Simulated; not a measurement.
# Cu2Rh4S8, a composed functional: a self-consistent calculation at fixed positions

Program: an electronic-structure code (development build), plane waves with its own PAW datasets. The cell is strained, with displaced atoms. It was generated, and needn't be a real material.

## Input

Lengths are in Å, energies in eV and positions fractional. Keys for the starting density, mixing and convergence are left out.

```yaml
crystal:
  lattice:
    - [-0.158326, 5.094725, 5.31822]
    - [4.915924, 0.12115, 5.038744]
    - [4.972222, 4.871547, 0.064852]
  atoms:
    - { symbol: Cu, position: [0.008575, 0.997306, 0.004744] }
    - { symbol: Cu, position: [0.242243, 0.246508, 0.255223] }
    - { symbol: Rh, position: [0.63412, 0.624417, 0.60841] }
    - { symbol: Rh, position: [0.122794, 0.628199, 0.62739] }
    - { symbol: Rh, position: [0.625005, 0.617022, 0.129656] }
    - { symbol: Rh, position: [0.623191, 0.119253, 0.627666] }
    - { symbol: S, position: [0.375859, 0.388186, 0.386795] }
    - { symbol: S, position: [0.408077, 0.865563, 0.869825] }
    - { symbol: S, position: [0.383907, 0.383327, 0.849157] }
    - { symbol: S, position: [0.866937, 0.395505, 0.874149] }
    - { symbol: S, position: [0.849781, 0.378879, 0.392211] }
    - { symbol: S, position: [0.879415, 0.870199, 0.848247] }
    - { symbol: S, position: [0.382728, 0.853495, 0.380239] }
    - { symbol: S, position: [0.859081, 0.862765, 0.411283] }
kpoints:
  mp_grid: { grid: [3, 3, 3], shift: [0.5, 0.5, 0.0] }
magnetization:
  spin_polarized: false
scf:
  occupations: { method: fermi_dirac, width: 0.0776 }
  lower_state_search: "off"
hamiltonian:
  pseudopotentials: { kind: paw }
  xc: { exchange: r2scan, correlation: pbe }
basis:
  ecutwfc: 500
```

## Result

- Free energy: -46174.7225 eV per cell, -3298.1945 eV per atom (its zero depends on the PAW datasets)
- Energy extrapolated to zero smearing: -46174.6330 eV per cell
- Valence electrons: 154
- k-points at the start of the run: 14
- Spin: not polarised

Electrons near each atom are the smooth valence density's integral over a sphere (radii in Å: Cu 1.40, Rh 1.40, S 1.32). The spheres may overlap, only waves up to 11 Å⁻¹ are summed, and the values aren't ionic charges.

| Atom | Electrons |
|---|---|
| Cu 1 | 18.55 |
| Cu 2 | 18.63 |
| Rh 3 | 16.33 |
| Rh 4 | 16.34 |
| Rh 5 | 16.30 |
| Rh 6 | 16.39 |
| S 7 | 5.40 |
| S 8 | 5.41 |
| S 9 | 5.40 |
| S 10 | 5.41 |
| S 11 | 5.45 |
| S 12 | 5.42 |
| S 13 | 5.45 |
| S 14 | 5.48 |

Long-wave Fourier components of the smooth valence density, as its integral over the cell times exp(-iG·r), in electrons:

| h k l | d, Å | Re | Im |
|---|---|---|---|
| 1 0 0 | 6.058 | -4.14 | 5.32 |
| 1 1 1 | 5.813 | -6.77 | -6.78 |
| 0 0 1 | 5.709 | -7.64 | 4.52 |
| 0 1 0 | 5.631 | -4.91 | 5.62 |
| 1 1 0 | 5.134 | -0.56 | -1.80 |
| 0 1 1 | 5.019 | 0.18 | -0.04 |
| 1 0 1 | 4.913 | 0.17 | -1.60 |
| 2 1 1 | 3.676 | 31.5 | 1.09 |
| 1 0 -1 | 3.665 | 31.5 | -2.23 |
| 1 -1 0 | 3.544 | 31.2 | -1.72 |
| 1 2 1 | 3.517 | 31.2 | -0.86 |
| 1 1 2 | 3.479 | 31.3 | -4.23 |
| 0 1 -1 | 3.435 | 30.9 | -1.76 |
| 2 1 0 | 3.180 | 29.9 | 28.3 |

This state isn't known to be the ground state.
